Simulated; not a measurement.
# SmO6Ba2Os, r2SCAN +U: a self-consistent calculation at fixed positions

Program: an electronic-structure code (development build), plane waves with its own PAW datasets. The cell is a known structure type with other elements put in, at an estimated volume. It was generated, and needn't be a real material.

## Input

Lengths are in Å, energies in eV and positions fractional. Keys for the starting density, mixing and convergence are left out.

```yaml
crystal:
  lattice:
    - [0.0, 4.167259, 4.167259]
    - [4.167259, 0.0, 4.167259]
    - [4.167259, 4.167259, 0.0]
  atoms:
    - { symbol: Sm, position: [0.5, 0.5, 0.5] }
    - { symbol: O, position: [0.75, 0.25, 0.25] }
    - { symbol: O, position: [0.25, 0.75, 0.25] }
    - { symbol: O, position: [0.25, 0.75, 0.75] }
    - { symbol: O, position: [0.75, 0.25, 0.75] }
    - { symbol: O, position: [0.25, 0.25, 0.75] }
    - { symbol: O, position: [0.75, 0.75, 0.25] }
    - { symbol: Ba, position: [0.25, 0.25, 0.25] }
    - { symbol: Ba, position: [0.75, 0.75, 0.75] }
    - { symbol: Os, position: [0.0, 0.0, 0.0] }
kpoints:
  mp_grid: { grid: [4, 4, 4], shift: [0.0, 0.0, 0.0] }
magnetization:
  spin_polarized: false
scf:
  occupations: { method: fermi_dirac, width: 0.0342 }
hamiltonian:
  pseudopotentials: { kind: paw }
  xc: r2scan
  hubbard:
    projectors: all-electron-ortho-atomic
    sites: [{ species: Sm, l: f, u_eff: 7.11 }]
basis:
  ecutwfc: 500
```

## Result

- Free energy: -34996.5619 eV per cell, -3499.6562 eV per atom (its zero depends on the PAW datasets)
- Energy extrapolated to zero smearing: -34996.5426 eV per cell
- Valence electrons: 88
- k-points at the start of the run: 36 (the crystal's symmetry wasn't imposed)
- Spin: not polarised

Electrons near each atom are the smooth valence density's integral over a sphere (radii in Å: Sm 1.40, O 0.95, Ba 1.40, Os 1.40). The spheres may overlap, only waves up to 11 Å⁻¹ are summed, and the values aren't ionic charges.

| Atom | Electrons |
|---|---|
| Sm 1 | 14.44 |
| O 2 | 5.72 |
| O 3 | 5.72 |
| O 4 | 5.72 |
| O 5 | 5.72 |
| O 6 | 5.72 |
| O 7 | 5.72 |
| Ba 8 | 7.37 |
| Ba 9 | 7.37 |
| Os 10 | 14.83 |

Eigenvalues of the Hubbard occupation matrices (for one spin):

- Sm 1 4f: 0.02 0.02 0.03 0.05 0.39 0.99 0.99

Long-wave Fourier components of the smooth valence density, as its integral over the cell times exp(-iG·r), in electrons:

| h k l | d, Å | Re | Im |
|---|---|---|---|
| 0 0 1 | 4.812 | 0.29 | 0.00 |
| 0 1 0 | 4.812 | 0.29 | 0.00 |
| 1 0 0 | 4.812 | 0.30 | 0.00 |
| 1 1 1 | 4.812 | 0.30 | 0.00 |
| 0 1 1 | 4.167 | 22.2 | 0.00 |
| 1 0 1 | 4.167 | 22.3 | 0.00 |
| 1 1 0 | 4.167 | 22.3 | 0.00 |
| 1 2 1 | 2.947 | 14.8 | 0.00 |
| 2 1 1 | 2.947 | 14.8 | 0.00 |
| 0 1 -1 | 2.947 | 14.8 | 0.00 |
| 1 0 -1 | 2.947 | 14.8 | 0.00 |
| 1 1 2 | 2.947 | 14.8 | 0.00 |
| 1 -1 0 | 2.947 | 14.8 | 0.00 |
| 0 1 2 | 2.513 | 0.26 | 0.00 |

This state isn't known to be the ground state.
